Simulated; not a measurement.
# TaBa2O6, r2SCAN: a self-consistent calculation at fixed positions

Program: an electronic-structure code (development build), plane waves with its own PAW datasets. The cell is a crystal's, with a point defect. It was generated, and needn't be a real material.

## Input

Lengths are in Å, energies in eV and positions fractional. Keys for the starting density, mixing and convergence are left out.

```yaml
crystal:
  lattice:
    - [-0.087181, 4.309054, 4.357058]
    - [4.184114, 0.016622, 4.253255]
    - [4.231357, 4.252494, -0.030621]
  atoms:
    - { symbol: Ta, position: [0.500023, 0.53881, 0.470318] }
    - { symbol: Ba, position: [0.247527, 0.266657, 0.246451] }
    - { symbol: Ba, position: [0.764301, 0.764536, 0.784474] }
    - { symbol: O, position: [0.701502, 0.258516, 0.271665] }
    - { symbol: O, position: [0.266833, 0.735931, 0.279682] }
    - { symbol: O, position: [0.254172, 0.766339, 0.72595] }
    - { symbol: O, position: [0.722102, 0.256473, 0.767594] }
    - { symbol: O, position: [0.303507, 0.269699, 0.718115] }
    - { symbol: O, position: [0.732193, 0.731293, 0.290958] }
kpoints:
  mp_grid: { grid: [4, 4, 4], shift: [0.0, 0.0, 0.5] }
magnetization:
  spin_polarized: false
scf:
  occupations: { method: fermi_dirac }
  lower_state_search: "off"
hamiltonian:
  pseudopotentials: { kind: paw }
  xc: r2scan
basis:
  ecutwfc: 500
```

## Result

- Free energy: -25288.2527 eV per cell, -2809.8059 eV per atom (its zero depends on the PAW datasets)
- Energy extrapolated to zero smearing: -25288.0397 eV per cell
- Valence electrons: 69
- k-points at the start of the run: 32
- Spin: not polarised

Electrons near each atom are the smooth valence density's integral over a sphere (radii in Å: Ta 1.40, Ba 1.40, O 0.95). The spheres may overlap, only waves up to 11 Å⁻¹ are summed, and the values aren't ionic charges.

| Atom | Electrons |
|---|---|
| Ta 1 | 12.17 |
| Ba 2 | 7.30 |
| Ba 3 | 7.31 |
| O 4 | 5.52 |
| O 5 | 5.71 |
| O 6 | 5.53 |
| O 7 | 5.44 |
| O 8 | 5.53 |
| O 9 | 5.69 |

Long-wave Fourier components of the smooth valence density, as its integral over the cell times exp(-iG·r), in electrons:

| h k l | d, Å | Re | Im |
|---|---|---|---|
| 1 0 0 | 5.038 | -14.7 | -0.05 |
| 0 0 1 | 4.951 | -12.3 | -1.88 |
| 1 1 1 | 4.903 | -13.4 | 1.37 |
| 0 1 0 | 4.879 | -10.9 | 2.37 |
| 1 1 0 | 4.318 | 8.59 | 1.80 |
| 1 0 1 | 4.272 | 8.48 | 4.34 |
| 0 1 1 | 4.250 | 8.59 | 0.72 |
| 1 0 -1 | 3.077 | 5.78 | 0.37 |
| 2 1 1 | 3.063 | 4.86 | 2.29 |
| 1 -1 0 | 3.026 | 4.72 | -1.01 |
| 0 1 -1 | 3.012 | 4.33 | -5.28 |
| 1 1 2 | 2.999 | 3.97 | -1.41 |
| 1 2 1 | 2.983 | 3.89 | -3.34 |
| 2 1 0 | 2.635 | -6.04 | -0.38 |

This state isn't known to be the ground state.
